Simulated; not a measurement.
# Mo, PBEsol with spin-orbit coupling: a self-consistent calculation at fixed positions

Program: an electronic-structure code (development build), plane waves with its own PAW datasets. The cell matches entry 9008474 of the Crystallography Open Database, at 0.986 times its volume per atom.

## Input

Lengths are in Å, energies in eV and positions fractional. Keys for the starting density, mixing and convergence are left out.

```yaml
crystal:
  lattice:
    - [0.0, 2.07035002, 2.07035002]
    - [2.07035002, 0.0, 2.07035002]
    - [2.07035002, 2.07035002, 0.0]
  atoms:
    - { symbol: Mo, position: [0.0, 0.0, 0.0], spin: 2, spin_axis: [0.70711, 0.70711, 0.0] }
kpoints:
  mp_grid: { grid: [7, 7, 7], shift: [0.0, 0.0, 0.0] }
magnetization:
  noncollinear: true
  spin_orbit: true
scf:
  occupations: { method: fermi_dirac }
hamiltonian:
  pseudopotentials: { kind: paw_fr }
  xc: pbesol
basis:
  ecutwfc: 420
```

## Result

- Free energy: -4897.9853 eV per cell, -4897.9853 eV per atom (its zero depends on the PAW datasets)
- Energy extrapolated to zero smearing: -4897.9504 eV per cell
- Valence electrons: 14
- k-points at the start of the run: 64
- Spin: spinor wavefunctions, with every site's spin moment under 0.01 μB

Electrons near each atom are the smooth valence density's integral over a sphere (radii in Å: Mo 1.40). The spheres may overlap, only waves up to 11 Å⁻¹ are summed, and the values aren't ionic charges.

| Atom | Electrons |
|---|---|
| Mo 1 | 12.56 |

Long-wave Fourier components of the smooth valence density, as its integral over the cell times exp(-iG·r), in electrons:

| h k l | d, Å | Re | Im |
|---|---|---|---|
| 0 0 1 | 2.391 | 5.76 | 0.00 |
| 0 1 0 | 2.391 | 5.76 | 0.00 |
| 1 0 0 | 2.391 | 5.76 | 0.00 |
| 1 1 1 | 2.391 | 5.76 | 0.00 |
| 0 1 1 | 2.070 | 4.56 | 0.00 |
| 1 0 1 | 2.070 | 4.56 | 0.00 |
| 1 1 0 | 2.070 | 4.56 | 0.00 |
| 0 1 -1 | 1.464 | 2.10 | 0.00 |
| 1 0 -1 | 1.464 | 2.10 | 0.00 |
| 1 1 2 | 1.464 | 2.10 | 0.00 |
| 1 2 1 | 1.464 | 2.10 | 0.00 |
| 1 -1 0 | 1.464 | 2.10 | 0.00 |
| 2 1 1 | 1.464 | 2.10 | 0.00 |
| 0 1 2 | 1.248 | 1.07 | 0.00 |

This state isn't known to be the ground state.
